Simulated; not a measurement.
# Cr6Se8, PBE: a self-consistent calculation at fixed positions

Program: an electronic-structure code (development build), plane waves with its own PAW datasets. The cell is a crystal's, with a point defect. It was generated, and needn't be a real material.

## Input

Lengths are in Å, energies in eV and positions fractional. Keys for the starting density, mixing and convergence are left out.

```yaml
crystal:
  lattice:
    - [-0.241918, 3.901406, 6.044167]
    - [6.581835, -4.073013, -0.006534]
    - [6.273588, 3.543634, 0.101365]
  atoms:
    - { symbol: Cr, position: [0.006807, 0.47538, 0.521495] }
    - { symbol: Cr, position: [0.965938, 0.001782, 0.512296] }
    - { symbol: Cr, position: [0.010909, 0.531227, 0.007017] }
    - { symbol: Cr, position: [0.473336, 0.734371, 0.795523] }
    - { symbol: Cr, position: [0.531082, 0.789646, 0.207787] }
    - { symbol: Cr, position: [0.466495, 0.247384, 0.734359] }
    - { symbol: Se, position: [0.210653, 0.268387, 0.078845] }
    - { symbol: Se, position: [0.772909, 0.735274, 0.92776] }
    - { symbol: Se, position: [0.244682, 0.795052, 0.572996] }
    - { symbol: Se, position: [0.717603, 0.186258, 0.493713] }
    - { symbol: Se, position: [0.253344, 0.355674, 0.486134] }
    - { symbol: Se, position: [0.739254, 0.219797, 0.942112] }
    - { symbol: Se, position: [0.732354, 0.676652, 0.460851] }
    - { symbol: Se, position: [0.269575, 0.814981, 0.043701] }
kpoints:
  mp_grid: { grid: [3, 3, 3], shift: [0.5, 0.5, 0.5] }
magnetization:
  spin_polarized: false
scf:
  occupations: { method: fermi_dirac }
  lower_state_search: "off"
hamiltonian:
  pseudopotentials: { kind: paw }
  xc: pbe
basis:
  ecutwfc: 420
```

## Result

- Free energy: -64017.5774 eV per cell, -4572.6841 eV per atom (its zero depends on the PAW datasets)
- Energy extrapolated to zero smearing: -64017.0691 eV per cell
- Valence electrons: 212
- k-points at the start of the run: 14
- Spin: not polarised

Electrons near each atom are the smooth valence density's integral over a sphere (radii in Å: Cr 1.40, Se 1.40). The spheres may overlap, only waves up to 11 Å⁻¹ are summed, and the values aren't ionic charges.

| Atom | Electrons |
|---|---|
| Cr 1 | 13.34 |
| Cr 2 | 13.25 |
| Cr 3 | 13.11 |
| Cr 4 | 13.22 |
| Cr 5 | 13.21 |
| Cr 6 | 13.14 |
| Se 7 | 14.96 |
| Se 8 | 15.11 |
| Se 9 | 15.02 |
| Se 10 | 15.05 |
| Se 11 | 15.12 |
| Se 12 | 15.03 |
| Se 13 | 14.98 |
| Se 14 | 15.18 |

Long-wave Fourier components of the smooth valence density, as its integral over the cell times exp(-iG·r), in electrons:

| h k l | d, Å | Re | Im |
|---|---|---|---|
| 0 1 1 | 6.412 | 2.82 | 11.3 |
| 1 0 0 | 5.989 | -1.09 | -1.01 |
| 1 -1 0 | 5.977 | -14.8 | 17.7 |
| 0 1 0 | 5.828 | -10.1 | 13.4 |
| 1 0 1 | 5.637 | -16.5 | -12.8 |
| 0 0 1 | 5.535 | -9.12 | 15.8 |
| 1 -1 -1 | 4.389 | -26.2 | 6.58 |
| 1 1 1 | 4.365 | -26.3 | 0.52 |
| 1 -1 1 | 3.797 | 1.70 | -9.99 |
| 1 -2 -1 | 3.697 | -3.69 | -6.00 |
| 0 2 1 | 3.654 | -18.7 | -14.1 |
| 2 -1 0 | 3.486 | 0.53 | -1.93 |
| 1 1 2 | 3.459 | -8.64 | 7.63 |
| 0 1 2 | 3.441 | -14.0 | -15.5 |

This state isn't known to be the ground state.
